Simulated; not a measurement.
# Ge2Ta6, r2SCAN: a self-consistent calculation at fixed positions

Program: an electronic-structure code (development build), plane waves with its own PAW datasets. The cell is a known structure type with other elements put in, at an estimated volume. It was generated, and needn't be a real material.

## Input

Lengths are in Å, energies in eV and positions fractional. Keys for the starting density, mixing and convergence are left out.

```yaml
crystal:
  lattice:
    - [5.120438, 0.0, 0.0]
    - [0.0, 5.120438, 0.0]
    - [0.0, 0.0, 5.120438]
  atoms:
    - { symbol: Ge, position: [0.0, 0.0, 0.0] }
    - { symbol: Ge, position: [0.5, 0.5, 0.5] }
    - { symbol: Ta, position: [0.25, 0.0, 0.5] }
    - { symbol: Ta, position: [0.5, 0.75, 0.0] }
    - { symbol: Ta, position: [0.75, 0.0, 0.5] }
    - { symbol: Ta, position: [0.5, 0.25, 0.0] }
    - { symbol: Ta, position: [0.0, 0.5, 0.75] }
    - { symbol: Ta, position: [0.0, 0.5, 0.25] }
kpoints:
  mp_grid: { grid: [4, 4, 4], shift: [0.0, 0.0, 0.0] }
magnetization:
  spin_polarized: false
scf:
  occupations: { method: fermi_dirac }
  lower_state_search: "off"
hamiltonian:
  pseudopotentials: { kind: paw }
  xc: r2scan
basis:
  ecutwfc: 500
```

## Result

- Free energy: -68273.4398 eV per cell, -8534.1800 eV per atom (its zero depends on the PAW datasets)
- Energy extrapolated to zero smearing: -68273.3193 eV per cell
- Valence electrons: 106
- k-points at the start of the run: 10
- Spin: not polarised

Electrons near each atom are the smooth valence density's integral over a sphere (radii in Å: Ge 1.40, Ta 1.40). The spheres may overlap, only waves up to 11 Å⁻¹ are summed, and the values aren't ionic charges.

| Atom | Electrons |
|---|---|
| Ge 1 | 13.29 |
| Ge 2 | 13.29 |
| Ta 3 | 11.42 |
| Ta 4 | 11.42 |
| Ta 5 | 11.42 |
| Ta 6 | 11.42 |
| Ta 7 | 11.42 |
| Ta 8 | 11.42 |

Long-wave Fourier components of the smooth valence density, as the integral over the cell of the density times exp(-iG·r), in electrons:

| h k l | d, Å | Re | Im |
|---|---|---|---|
| 0 1 1 | 3.621 | 5.24 | 0.00 |
| 0 1 -1 | 3.621 | 5.24 | 0.00 |
| 1 0 1 | 3.621 | 5.24 | 0.00 |
| 1 0 -1 | 3.621 | 5.24 | 0.00 |
| 1 1 0 | 3.621 | 5.24 | 0.00 |
| 1 -1 0 | 3.621 | 5.24 | 0.00 |
| 0 0 2 | 2.560 | 28.3 | 0.00 |
| 0 2 0 | 2.560 | 28.3 | 0.00 |
| 2 0 0 | 2.560 | 28.3 | 0.00 |
| 0 1 2 | 2.290 | 17.6 | 0.00 |
| 0 1 -2 | 2.290 | 17.6 | 0.00 |
| 0 2 1 | 2.290 | -17.6 | 0.00 |
| 0 2 -1 | 2.290 | -17.6 | 0.00 |
| 1 0 2 | 2.290 | -17.6 | 0.00 |

This state isn't known to be the ground state.
